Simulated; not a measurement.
# O2Na5SNi, a composed functional: a self-consistent calculation at fixed positions

Program: an electronic-structure code (development build), plane waves with its own PAW datasets. The cell is strained, with displaced atoms. It was generated, and needn't be a real material.

## Input

Lengths are in Å, energies in eV and positions fractional. Keys for the starting density, mixing and convergence are left out.

```yaml
crystal:
  lattice:
    - [4.274789, -0.033138, 0.049561]
    - [-0.033138, 4.645058, 0.002507]
    - [0.088062, 0.004454, 7.845143]
  atoms:
    - { symbol: O, position: [0.008863, 0.981911, 0.226068] }
    - { symbol: O, position: [0.013315, 0.991276, 0.782378] }
    - { symbol: Na, position: [0.986351, 0.492192, 0.265309] }
    - { symbol: Na, position: [0.486187, 0.995005, 0.245984] }
    - { symbol: Na, position: [0.992873, 0.498547, 0.75253] }
    - { symbol: Na, position: [0.502967, 0.994269, 0.739906] }
    - { symbol: S, position: [0.505107, 0.501606, 0.501419] }
    - { symbol: Na, position: [0.002067, 0.005141, 0.499659] }
    - { symbol: Ni, position: [0.017515, 0.003776, 0.003704] }
kpoints:
  mp_grid: { grid: [3, 2, 1], shift: [0, 0, 0] }
magnetization:
  spin_polarized: false
scf:
  occupations: { method: fermi_dirac }
hamiltonian:
  pseudopotentials: { kind: paw }
  xc:
    exchange: pbe
    correlation: pbe
    exx: { coeff: 0.243, omega: 0.24 }
basis:
  ecutwfc: 420
```

## Result

The hybrid ran on the mesh above. Its free energy and density were then corrected to a 4×4×3 mesh, by adding the change that a PBE run showed between the two meshes.

- Free energy: -15311.5007 eV per cell, -1701.2779 eV per atom (its zero depends on the PAW datasets)
- Valence electrons: 81
- k-points at the start of the run: 4
- Spin: not polarised

Electrons near each atom are the smooth valence density's integral over a sphere (radii in Å: O 0.95, Na 1.40, S 1.32, Ni 1.38). The spheres may overlap, only waves up to 11 Å⁻¹ are summed, and the values aren't ionic charges.

| Atom | Electrons |
|---|---|
| O 1 | 5.76 |
| O 2 | 5.75 |
| Na 3 | 8.40 |
| Na 4 | 8.58 |
| Na 5 | 8.37 |
| Na 6 | 8.55 |
| S 7 | 5.32 |
| Na 8 | 8.48 |
| Ni 9 | 18.50 |

Long-wave Fourier components of the smooth valence density, as its integral over the cell times exp(-iG·r), in electrons:

| h k l | d, Å | Re | Im |
|---|---|---|---|
| 0 0 1 | 7.844 | 4.25 | -0.40 |
| 0 1 0 | 4.645 | 30.1 | 0.42 |
| 1 0 0 | 4.274 | 29.5 | -1.96 |
| 0 1 1 | 3.999 | 14.1 | -0.50 |
| 0 1 -1 | 3.994 | 14.1 | 0.48 |
| 0 0 2 | 3.922 | -12.6 | 0.12 |
| 1 0 1 | 3.789 | 12.5 | -2.31 |
| 1 0 -1 | 3.717 | 13.1 | -1.46 |
| 1 -1 0 | 3.168 | 5.66 | -3.08 |
| 1 1 0 | 3.122 | 5.74 | -4.33 |
| 0 1 2 | 2.998 | 9.00 | -4.09 |
| 0 1 -2 | 2.994 | 8.72 | 1.43 |
| 1 -1 1 | 2.954 | 5.53 | -1.81 |
| 1 0 2 | 2.923 | 8.85 | 1.24 |

This state isn't known to be the ground state.
